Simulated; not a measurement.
# Sc2Si3, a composed functional: a self-consistent calculation at fixed positions

Program: an electronic-structure code (development build), plane waves with its own PAW datasets. The cell is a known structure type with other elements put in, then strained and with its atoms displaced. It was generated, and needn't be a real material.

## Input

Lengths are in Å, energies in eV and positions fractional. Keys for the starting density, mixing and convergence are left out.

```yaml
crystal:
  lattice:
    - [3.918542, -0.040895, 0.005896]
    - [-1.994687, 3.457859, -0.004974]
    - [0.009228, -0.003661, 6.25806]
  atoms:
    - { symbol: Sc, position: [0.324525, 0.658573, 0.254947] }
    - { symbol: Sc, position: [0.632558, 0.29115, 0.722533] }
    - { symbol: Si, position: [0.297762, 0.27727, 0.013312] }
    - { symbol: Si, position: [0.745147, 0.94553, 0.99625] }
    - { symbol: Si, position: [0.022217, 0.728876, 0.967715] }
kpoints:
  mp_grid: { grid: [5, 5, 3], shift: [0.5, 0.5, 0.0] }
magnetization:
  spin_polarized: false
scf:
  occupations: { method: fermi_dirac, width: 0.0357 }
  lower_state_search: "off"
hamiltonian:
  pseudopotentials: { kind: paw }
  xc: { exchange: b88, correlation: lyp }
basis:
  ecutwfc: 420
```

## Result

- Free energy: -6185.3337 eV per cell, -1237.0667 eV per atom (its zero depends on the PAW datasets)
- Energy extrapolated to zero smearing: -6185.3192 eV per cell
- Valence electrons: 34
- k-points at the start of the run: 38
- Spin: not polarised

Electrons near each atom are the smooth valence density's integral over a sphere (radii in Å: Sc 1.40, Si 1.40). The spheres may overlap, only waves up to 11 Å⁻¹ are summed, and the values aren't ionic charges.

| Atom | Electrons |
|---|---|
| Sc 1 | 10.44 |
| Sc 2 | 10.20 |
| Si 3 | 5.32 |
| Si 4 | 5.34 |
| Si 5 | 5.33 |

Long-wave Fourier components of the smooth valence density, as its integral over the cell times exp(-iG·r), in electrons:

| h k l | d, Å | Re | Im |
|---|---|---|---|
| 0 0 1 | 6.258 | 7.32 | 0.29 |
| 0 1 0 | 3.437 | -4.67 | -0.28 |
| 1 -1 0 | 3.435 | -5.74 | -0.07 |
| 1 0 0 | 3.374 | -6.85 | -1.30 |
| 0 0 2 | 3.129 | -9.05 | -1.48 |
| 1 -1 1 | 3.015 | 13.3 | 0.20 |
| 0 1 -1 | 3.014 | -9.97 | -0.58 |
| 0 1 1 | 3.011 | 12.4 | 3.24 |
| 1 -1 -1 | 3.007 | -9.16 | 0.98 |
| 1 0 1 | 2.972 | -8.93 | -1.78 |
| 1 0 -1 | 2.967 | 12.1 | 0.26 |
| 1 -1 2 | 2.317 | 4.36 | 0.29 |
| 0 1 -2 | 2.315 | 6.25 | 0.21 |
| 0 1 2 | 2.312 | 2.33 | 0.84 |

This state isn't known to be the ground state.
